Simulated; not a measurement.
# LuZn, a composed functional: a self-consistent calculation at fixed positions

Program: an electronic-structure code (development build), plane waves with its own PAW datasets. The cell matches entry 1523860 of the Crystallography Open Database, at 1.039 times its volume per atom.

## Input

Lengths are in Å, energies in eV and positions fractional. Keys for the starting density, mixing and convergence are left out.

```yaml
crystal:
  lattice:
    - [3.535736, 0.0, 0.0]
    - [0.0, 3.535736, 0.0]
    - [0.0, 0.0, 3.535736]
  atoms:
    - { symbol: Lu, position: [0.0, 0.0, 0.0] }
    - { symbol: Zn, position: [0.5, 0.5, 0.5] }
kpoints:
  mp_grid: { grid: [5, 5, 5], shift: [0.0, 0.0, 0.0] }
magnetization:
  spin_polarized: false
scf:
  occupations: { method: fermi_dirac }
  lower_state_search: "off"
hamiltonian:
  pseudopotentials: { kind: paw }
  xc: { exchange: r2scan, correlation: pbe }
basis:
  ecutwfc: 500
```

## Result

- Free energy: -18067.1243 eV per cell, -9033.5621 eV per atom (its zero depends on the PAW datasets)
- Energy extrapolated to zero smearing: -18067.0973 eV per cell
- Valence electrons: 37
- k-points at the start of the run: 10
- Spin: not polarised

Electrons near each atom are the smooth valence density's integral over a sphere (radii in Å: Lu 1.40, Zn 1.40). The spheres may overlap, only waves up to 11 Å⁻¹ are summed, and the values aren't ionic charges.

| Atom | Electrons |
|---|---|
| Lu 1 | 22.84 |
| Zn 2 | 11.31 |

Long-wave Fourier components of the smooth valence density, as its integral over the cell times exp(-iG·r), in electrons:

| h k l | d, Å | Re | Im |
|---|---|---|---|
| 0 0 1 | 3.536 | 9.45 | 0.00 |
| 0 1 0 | 3.536 | 9.45 | 0.00 |
| 1 0 0 | 3.536 | 9.45 | 0.00 |
| 0 1 1 | 2.500 | 22.7 | 0.00 |
| 0 1 -1 | 2.500 | 22.7 | 0.00 |
| 1 0 1 | 2.500 | 22.7 | 0.00 |
| 1 0 -1 | 2.500 | 22.7 | 0.00 |
| 1 1 0 | 2.500 | 22.7 | 0.00 |
| 1 -1 0 | 2.500 | 22.7 | 0.00 |
| 1 1 1 | 2.041 | 6.50 | 0.00 |
| 1 1 -1 | 2.041 | 6.50 | 0.00 |
| 1 -1 1 | 2.041 | 6.50 | 0.00 |
| 1 -1 -1 | 2.041 | 6.50 | 0.00 |
| 0 0 2 | 1.768 | 16.7 | 0.00 |

This state isn't known to be the ground state.
